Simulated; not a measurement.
# O6Pb2TeMg, r2SCAN: a self-consistent calculation at fixed positions

Program: an electronic-structure code (development build), plane waves with its own PAW datasets. The cell is a slab in vacuum. It was generated, and needn't be a real material.

## Input

Lengths are in Å, energies in eV and positions fractional. Keys for the starting density, mixing and convergence are left out.

```yaml
crystal:
  lattice:
    - [5.750587, 0.0, 0.0]
    - [2.611388, 4.764165, 0.0]
    - [0.0, 0.0, 13.543941]
  atoms:
    - { symbol: O, position: [0.964281, 0.463646, 0.221105] }
    - { symbol: O, position: [0.414861, 0.951689, 0.216043] }
    - { symbol: O, position: [0.312352, 0.764286, 0.046733] }
    - { symbol: O, position: [0.770798, 0.283755, 0.032253] }
    - { symbol: O, position: [0.309722, 0.323514, 0.028298] }
    - { symbol: O, position: [0.966063, 0.909154, 0.219465] }
    - { symbol: Pb, position: [0.465279, 0.469876, 0.211648] }
    - { symbol: Pb, position: [0.796653, 0.800929, 0.047784] }
    - { symbol: Te, position: [0.774585, 0.758131, 0.312805] }
    - { symbol: Mg, position: [0.122415, 0.12711, 0.136066] }
kpoints:
  mp_grid: { grid: [4, 4, 1], shift: [0.5, 0.0, 0.0] }
magnetization:
  spin_polarized: false
scf:
  occupations: { method: gaussian, width: 0.0206 }
  lower_state_search: "off"
hamiltonian:
  pseudopotentials: { kind: paw }
  xc: r2scan
basis:
  ecutwfc: 500
```

## Result

- Free energy: -36163.5920 eV per cell, -3616.3592 eV per atom (its zero depends on the PAW datasets)
- Energy extrapolated to zero smearing: -36163.5905 eV per cell
- Valence electrons: 90
- k-points at the start of the run: 8
- Spin: not polarised

Electrons near each atom are the smooth valence density's integral over a sphere (radii in Å: O 0.95, Pb 1.40, Te 1.40, Mg 1.40). The spheres may overlap, only waves up to 11 Å⁻¹ are summed, and the values aren't ionic charges.

| Atom | Electrons |
|---|---|
| O 1 | 5.73 |
| O 2 | 5.62 |
| O 3 | 5.38 |
| O 4 | 5.37 |
| O 5 | 5.30 |
| O 6 | 5.60 |
| Pb 7 | 11.76 |
| Pb 8 | 11.67 |
| Te 9 | 14.16 |
| Mg 10 | 9.76 |

Long-wave Fourier components of the smooth valence density, as its integral over the cell times exp(-iG·r), in electrons:

| h k l | d, Å | Re | Im |
|---|---|---|---|
| 0 0 1 | 13.544 | 37.6 | -59.9 |
| 0 0 2 | 6.772 | -12.3 | -25.4 |
| 1 0 0 | 5.043 | 3.22 | 9.19 |
| 1 1 0 | 4.802 | -9.18 | 1.26 |
| 0 1 0 | 4.764 | 0.92 | 12.6 |
| 1 0 1 | 4.726 | 7.25 | -6.56 |
| 1 0 -1 | 4.726 | -4.61 | -1.84 |
| 1 1 1 | 4.526 | 2.78 | 6.38 |
| 1 1 -1 | 4.526 | 5.24 | -7.64 |
| 0 0 3 | 4.515 | 7.46 | 3.47 |
| 0 1 1 | 4.494 | 12.6 | -3.99 |
| 0 1 -1 | 4.494 | -8.31 | -3.82 |
| 1 0 2 | 4.045 | -11.4 | -3.27 |
| 1 0 -2 | 4.045 | 12.0 | 0.82 |

This state isn't known to be the ground state.
